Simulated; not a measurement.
# In3Y3AgNMn3, a composed functional +U: a self-consistent calculation at fixed positions

Program: an electronic-structure code (development build), plane waves with its own PAW datasets. The cell is a stack of two films. It was generated, and needn't be a real material.

## Input

Lengths are in Å, energies in eV and positions fractional. Keys for the starting density, mixing and convergence are left out.

```yaml
crystal:
  lattice:
    - [4.881587, -0.18481, -0.122981]
    - [0.153808, -3.895997, 0.121037]
    - [-0.33511, -0.396292, 13.256811]
  atoms:
    - { symbol: In, position: [0.359865, 0.922773, 0.110461] }
    - { symbol: In, position: [0.884493, 0.909836, 0.356392] }
    - { symbol: In, position: [0.403073, 0.915349, 0.575104] }
    - { symbol: "Y", position: [0.847044, 0.393326, 0.122443] }
    - { symbol: "Y", position: [0.359975, 0.457979, 0.353056] }
    - { symbol: "Y", position: [0.880004, 0.417773, 0.587528] }
    - { symbol: Ag, position: [0.139368, 0.879223, 0.783804] }
    - { symbol: "N", position: [0.631032, 0.419588, 0.923655] }
    - { symbol: Mn, position: [0.101635, 0.335029, 0.923211], spin: 4.5 }
    - { symbol: Mn, position: [0.596996, 0.355523, 0.777337], spin: 4.5 }
    - { symbol: Mn, position: [0.621036, 0.868501, 0.913387], spin: 4.5 }
kpoints:
  mp_grid: { grid: [4, 5, 2], shift: [0.5, 0.0, 0.5] }
magnetization:
  spin_polarized: true
scf:
  occupations: { method: fermi_dirac }
hamiltonian:
  pseudopotentials: { kind: paw }
  xc: { exchange: r2scan, correlation: pbe }
  hubbard:
    projectors: all-electron-ortho-atomic
    sites: [{ species: Mn, l: d, u_eff: 5.86 }]
basis:
  ecutwfc: 500
```

## Result

- Free energy: -48108.1427 eV per cell, -4373.4675 eV per atom (its zero depends on the PAW datasets)
- Energy extrapolated to zero smearing: -48108.0485 eV per cell
- Valence electrons: 141
- k-points at the start of the run: 20
- Spin: collinear
- Total spin moment of the cell: about 5.6 μB

Electrons near each atom are the smooth valence density's integral over a sphere (radii in Å: In 1.40, Y 1.40, Ag 1.40, N 1.02, Mn 1.40). The spheres may overlap, only waves up to 11 Å⁻¹ are summed, and the values aren't ionic charges. The spin moments are the program's own, from other spheres that don't overlap.

| Atom | Electrons | Spin moment, μB |
|---|---|---|
| In 1 | 11.55 | -0.01 |
| In 2 | 11.53 | 0.02 |
| In 3 | 11.52 | -0.01 |
| Y 4 | 8.80 | 0.01 |
| Y 5 | 8.78 | 0.02 |
| Y 6 | 8.82 | 0.07 |
| Ag 7 | 18.15 | 0.02 |
| N 8 | 5.09 | 0.07 |
| Mn 9 | 13.88 | 4.35 |
| Mn 10 | 14.15 | 3.95 |
| Mn 11 | 14.76 | -3.46 |

Long-wave Fourier components of the smooth valence density, as its integral over the cell times exp(-iG·r), in electrons:

| h k l | d, Å | Re | Im |
|---|---|---|---|
| 0 0 1 | 13.224 | 19.2 | 26.8 |
| 0 0 2 | 6.612 | -3.76 | 21.0 |
| 1 0 0 | 4.865 | -4.23 | -1.92 |
| 1 0 -1 | 4.648 | -4.24 | 4.29 |
| 1 0 1 | 4.488 | 0.14 | -2.57 |
| 0 0 3 | 4.408 | -8.89 | 1.65 |
| 1 0 -2 | 4.024 | 0.60 | -1.50 |
| 0 1 0 | 3.882 | 8.42 | 2.28 |
| 1 0 2 | 3.821 | -7.47 | 8.26 |
| 0 1 1 | 3.790 | 1.14 | -4.72 |
| 0 1 -1 | 3.662 | -3.42 | -6.60 |
| 0 1 2 | 3.445 | -2.12 | -3.50 |
| 1 0 -3 | 3.358 | 11.8 | 6.77 |
| 0 0 4 | 3.306 | -25.8 | -17.1 |

This state isn't known to be the ground state.
